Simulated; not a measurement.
# Sb2Te4Ni4, PBE: a self-consistent calculation at fixed positions

Program: an electronic-structure code (development build), plane waves with its own PAW datasets. The cell matches entry 1533053 of the Crystallography Open Database, at 1.014 times its volume per atom.

## Input

Lengths are in Å, energies in eV and positions fractional. Keys for the starting density, mixing and convergence are left out.

```yaml
crystal:
  lattice:
    - [3.92094, 0.0, 0.0]
    - [-1.96047, 3.395637, 0.0]
    - [0.0, 0.0, 15.705863]
  atoms:
    - { symbol: Sb, position: [0.3333, 0.6667, 0.25] }
    - { symbol: Sb, position: [0.6666, 0.3333, 0.75] }
    - { symbol: Te, position: [0.3333, 0.6667, 0.58729] }
    - { symbol: Te, position: [0.6666, 0.3333, 0.08729] }
    - { symbol: Te, position: [0.3333, 0.6667, 0.91271] }
    - { symbol: Te, position: [0.6667, 0.3334, 0.41271] }
    - { symbol: Ni, position: [0.0, 0.0, 0.1658] }
    - { symbol: Ni, position: [0.0, 0.0, 0.6658] }
    - { symbol: Ni, position: [0.0, 0.0, 0.3342] }
    - { symbol: Ni, position: [0.0, 0.0, 0.8342] }
kpoints:
  mp_grid: { grid: [5, 5, 2], shift: [0.0, 0.0, 0.0] }
magnetization:
  spin_polarized: false
scf:
  occupations: { method: fermi_dirac, width: 0.0236 }
  lower_state_search: "off"
hamiltonian:
  pseudopotentials: { kind: paw }
  xc: pbe
basis:
  ecutwfc: 420
```

## Result

- Free energy: -64250.2520 eV per cell, -6425.0252 eV per atom (its zero depends on the PAW datasets)
- Energy extrapolated to zero smearing: -64250.2442 eV per cell
- Valence electrons: 166
- k-points at the start of the run: 26
- Spin: not polarised

Electrons near each atom are the smooth valence density's integral over a sphere (radii in Å: Sb 1.40, Te 1.40, Ni 1.38). The spheres may overlap, only waves up to 11 Å⁻¹ are summed, and the values aren't ionic charges.

| Atom | Electrons |
|---|---|
| Sb 1 | 13.21 |
| Sb 2 | 13.21 |
| Te 3 | 14.11 |
| Te 4 | 14.11 |
| Te 5 | 14.11 |
| Te 6 | 14.11 |
| Ni 7 | 17.85 |
| Ni 8 | 17.85 |
| Ni 9 | 17.85 |
| Ni 10 | 17.85 |

Long-wave Fourier components of the smooth valence density, as its integral over the cell times exp(-iG·r), in electrons:

| h k l | d, Å | Re | Im |
|---|---|---|---|
| 0 0 2 | 7.853 | -34.3 | 0.00 |
| 0 0 4 | 3.926 | -36.7 | 0.00 |
| 0 1 0 | 3.396 | 27.2 | 0.00 |
| 1 0 0 | 3.396 | 27.2 | -0.01 |
| 1 -1 0 | 3.396 | 27.2 | -0.01 |
| 0 1 1 | 3.319 | -1.80 | 0.00 |
| 0 1 -1 | 3.319 | 1.81 | -0.01 |
| 1 0 1 | 3.319 | 1.80 | -0.01 |
| 1 0 -1 | 3.319 | -1.81 | 0.00 |
| 1 -1 1 | 3.319 | -1.81 | 0.00 |
| 1 -1 -1 | 3.319 | 1.81 | 0.00 |
| 0 1 2 | 3.117 | -26.9 | 0.00 |
| 0 1 -2 | 3.117 | -26.9 | 0.01 |
| 1 0 2 | 3.117 | -26.9 | 0.01 |

This state isn't known to be the ground state.
